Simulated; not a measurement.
# CoCr, PBE: a self-consistent calculation at fixed positions

Program: an electronic-structure code (development build), plane waves with its own PAW datasets. The cell is a known structure type with other elements put in, at an estimated volume. It was generated, and needn't be a real material.

## Input

Lengths are in Å, energies in eV and positions fractional. Keys for the starting density, mixing and convergence are left out.

```yaml
crystal:
  lattice:
    - [2.47840132, 0.0, 0.0]
    - [0.0, 2.47840132, 0.0]
    - [0.0, 0.0, 3.50498876]
  atoms:
    - { symbol: Co, position: [0.0, 0.0, 0.0], spin: 2.01, spin_axis: [0.0, 0.0, 1.0] }
    - { symbol: Cr, position: [0.5, 0.5, 0.5], spin: 2.01, spin_axis: [0.86603, 0.0, -0.5] }
kpoints:
  mp_grid: { grid: [7, 7, 5], shift: [0.5, 0.5, 0.5] }
magnetization:
  noncollinear: true
  spin_orbit: false
scf:
  occupations: { method: fermi_dirac }
hamiltonian:
  pseudopotentials: { kind: paw }
  xc: pbe
basis:
  ecutwfc: 420
```

## Result

The moments were held by a constraint that the input above leaves out: spin_locking {"lock_directions": true}.

- Free energy: -8503.8467 eV per cell, -4251.9234 eV per atom (its zero depends on the PAW datasets)
- Energy extrapolated to zero smearing: -8503.8114 eV per cell
- Valence electrons: 31
- k-points at the start of the run: 30
- Spin: spinor wavefunctions, with every site's spin moment under 0.01 μB

Electrons near each atom are the smooth valence density's integral over a sphere (radii in Å: Co 1.39, Cr 1.40). The spheres may overlap, only waves up to 11 Å⁻¹ are summed, and the values aren't ionic charges.

| Atom | Electrons |
|---|---|
| Co 1 | 17.33 |
| Cr 2 | 14.09 |

Long-wave Fourier components of the smooth valence density, as the integral over the cell of the density times exp(-iG·r), in electrons:

| h k l | d, Å | Re | Im |
|---|---|---|---|
| 0 0 1 | 3.505 | 3.22 | 0.00 |
| 0 1 0 | 2.478 | 3.17 | 0.00 |
| 1 0 0 | 2.478 | 3.17 | 0.00 |
| 0 1 1 | 2.024 | 16.2 | 0.00 |
| 0 1 -1 | 2.024 | 16.2 | 0.00 |
| 1 0 1 | 2.024 | 16.2 | 0.00 |
| 1 0 -1 | 2.024 | 16.2 | 0.00 |
| 0 0 2 | 1.752 | 14.0 | 0.00 |
| 1 1 0 | 1.752 | 13.9 | 0.00 |
| 1 -1 0 | 1.752 | 13.9 | 0.00 |
| 1 1 1 | 1.567 | 2.69 | 0.00 |
| 1 1 -1 | 1.567 | 2.69 | 0.00 |
| 1 -1 1 | 1.567 | 2.69 | 0.00 |
| 1 -1 -1 | 1.567 | 2.69 | 0.00 |
